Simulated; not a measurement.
# Nb6Tl2, PBE: a self-consistent calculation at fixed positions

Program: an electronic-structure code (development build), plane waves with its own PAW datasets. The cell is strained, with displaced atoms. It was generated, and needn't be a real material.

## Input

Lengths are in Å, energies in eV and positions fractional. Keys for the starting density, mixing and convergence are left out.

```yaml
crystal:
  lattice:
    - [5.387148, 0.134274, 0.05758]
    - [0.134274, 5.526714, 0.014772]
    - [0.05758, 0.014772, 5.319777]
  atoms:
    - { symbol: Nb, position: [0.243252, 0.000287, 0.492406] }
    - { symbol: Nb, position: [0.495077, 0.742632, 0.994844] }
    - { symbol: Nb, position: [0.755739, 0.997281, 0.497247] }
    - { symbol: Nb, position: [0.499839, 0.254918, 0.009135] }
    - { symbol: Nb, position: [0.002225, 0.488002, 0.741111] }
    - { symbol: Nb, position: [0.00186, 0.508658, 0.255119] }
    - { symbol: Tl, position: [0.006402, 0.014362, 0.995674] }
    - { symbol: Tl, position: [0.505776, 0.515988, 0.506028] }
kpoints:
  mp_grid: { grid: [4, 3, 4], shift: [0.5, 0.0, 0.0] }
magnetization:
  spin_polarized: false
scf:
  occupations: { method: fermi_dirac }
  lower_state_search: "off"
hamiltonian:
  pseudopotentials: { kind: paw }
  xc: pbe
basis:
  ecutwfc: 420
```

## Result

- Free energy: -50200.2332 eV per cell, -6275.0292 eV per atom (its zero depends on the PAW datasets)
- Energy extrapolated to zero smearing: -50200.0445 eV per cell
- Valence electrons: 104
- k-points at the start of the run: 24
- Spin: not polarised

Electrons near each atom are the smooth valence density's integral over a sphere (radii in Å: Nb 1.40, Tl 1.40). The spheres may overlap, only waves up to 11 Å⁻¹ are summed, and the values aren't ionic charges.

| Atom | Electrons |
|---|---|
| Nb 1 | 11.33 |
| Nb 2 | 11.29 |
| Nb 3 | 11.32 |
| Nb 4 | 11.28 |
| Nb 5 | 11.35 |
| Nb 6 | 11.34 |
| Tl 7 | 11.61 |
| Tl 8 | 11.62 |

Long-wave Fourier components of the smooth valence density, as its integral over the cell times exp(-iG·r), in electrons:

| h k l | d, Å | Re | Im |
|---|---|---|---|
| 0 1 0 | 5.522 | -0.76 | 0.04 |
| 1 0 0 | 5.381 | 0.82 | -0.65 |
| 0 0 1 | 5.319 | -0.93 | -0.27 |
| 1 1 0 | 3.952 | 1.51 | -2.29 |
| 0 1 1 | 3.840 | 0.50 | -2.39 |
| 1 0 1 | 3.824 | -1.53 | -0.84 |
| 0 1 -1 | 3.822 | -0.16 | -1.12 |
| 1 -1 0 | 3.763 | 1.44 | 1.37 |
| 1 0 -1 | 3.743 | -1.03 | -1.01 |
| 1 1 1 | 3.201 | 2.45 | 0.54 |
| 1 1 -1 | 3.144 | -0.41 | -0.41 |
| 1 -1 1 | 3.089 | -1.52 | 0.35 |
| 1 -1 -1 | 3.055 | 2.06 | -0.57 |
| 0 2 0 | 2.761 | 24.6 | -2.11 |

This state isn't known to be the ground state.
